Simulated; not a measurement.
# Cr6Al2C6, PBE: a self-consistent calculation at fixed positions

Program: an electronic-structure code (development build), plane waves with its own PAW datasets. The cell is a known structure type with other elements put in, then strained and with its atoms displaced. It was generated, and needn't be a real material.

## Input

Lengths are in Å, energies in eV and positions fractional. Keys for the starting density, mixing and convergence are left out.

```yaml
crystal:
  lattice:
    - [5.998336, 0.014078, -0.001897]
    - [0.007143, 3.053257, -0.001195]
    - [-0.002689, -0.003338, 8.502491]
  atoms:
    - { symbol: Cr, position: [0.491686, 0.513391, 0.195701] }
    - { symbol: Cr, position: [0.017966, 0.496902, 0.203214] }
    - { symbol: Cr, position: [0.993719, 0.516732, 0.811296] }
    - { symbol: Cr, position: [0.508873, 0.507748, 0.805507] }
    - { symbol: Cr, position: [0.244814, 0.017128, 0.454337] }
    - { symbol: Cr, position: [0.748537, 0.004536, 0.548715] }
    - { symbol: Al, position: [0.251759, 0.006742, 0.011871] }
    - { symbol: Al, position: [0.749318, 0.991487, 0.99202] }
    - { symbol: C, position: [0.489345, 0.507276, 0.567133] }
    - { symbol: C, position: [0.01696, 0.50123, 0.562879] }
    - { symbol: C, position: [0.99507, 0.5251, 0.428104] }
    - { symbol: C, position: [0.50553, 0.489348, 0.43228] }
    - { symbol: C, position: [0.251112, 0.008561, 0.208361] }
    - { symbol: C, position: [0.746581, 0.99153, 0.783897] }
kpoints:
  mp_grid: { grid: [3, 6, 2], shift: [0.5, 0.0, 0.0] }
magnetization:
  spin_polarized: false
scf:
  occupations: { method: gaussian, width: 0.1514 }
  lower_state_search: "off"
hamiltonian:
  pseudopotentials: { kind: paw }
  xc: pbe
basis:
  ecutwfc: 420
```

## Result

- Free energy: -22835.4489 eV per cell, -1631.1035 eV per atom (its zero depends on the PAW datasets)
- Energy extrapolated to zero smearing: -22835.3126 eV per cell
- Valence electrons: 114
- k-points at the start of the run: 20
- Spin: not polarised

Electrons near each atom are the smooth valence density's integral over a sphere (radii in Å: Cr 1.40, Al 1.40, C 1.06). The spheres may overlap, only waves up to 11 Å⁻¹ are summed, and the values aren't ionic charges.

| Atom | Electrons |
|---|---|
| Cr 1 | 13.67 |
| Cr 2 | 13.82 |
| Cr 3 | 13.54 |
| Cr 4 | 13.66 |
| Cr 5 | 13.80 |
| Cr 6 | 13.72 |
| Al 7 | 3.08 |
| Al 8 | 2.84 |
| C 9 | 4.75 |
| C 10 | 4.72 |
| C 11 | 4.81 |
| C 12 | 4.76 |
| C 13 | 4.13 |
| C 14 | 4.05 |

Long-wave Fourier components of the smooth valence density, as its integral over the cell times exp(-iG·r), in electrons:

| h k l | d, Å | Re | Im |
|---|---|---|---|
| 0 0 1 | 8.502 | -14.4 | -0.42 |
| 1 0 0 | 5.998 | 0.10 | -1.25 |
| 1 0 -1 | 4.903 | 15.7 | 0.65 |
| 1 0 1 | 4.900 | -16.6 | -0.57 |
| 0 0 2 | 4.251 | -11.0 | 1.28 |
| 1 0 -2 | 3.470 | -6.39 | -1.70 |
| 1 0 2 | 3.467 | 6.80 | 1.89 |
| 0 1 0 | 3.053 | -22.6 | 1.15 |
| 2 0 0 | 2.999 | 21.9 | -2.51 |
| 0 1 -1 | 2.874 | -18.2 | 1.00 |
| 0 1 1 | 2.873 | -20.5 | 2.27 |
| 0 0 3 | 2.834 | -46.4 | 2.28 |
| 2 0 -1 | 2.829 | 19.9 | 1.01 |
| 2 0 1 | 2.828 | 18.5 | 0.13 |

This state isn't known to be the ground state.
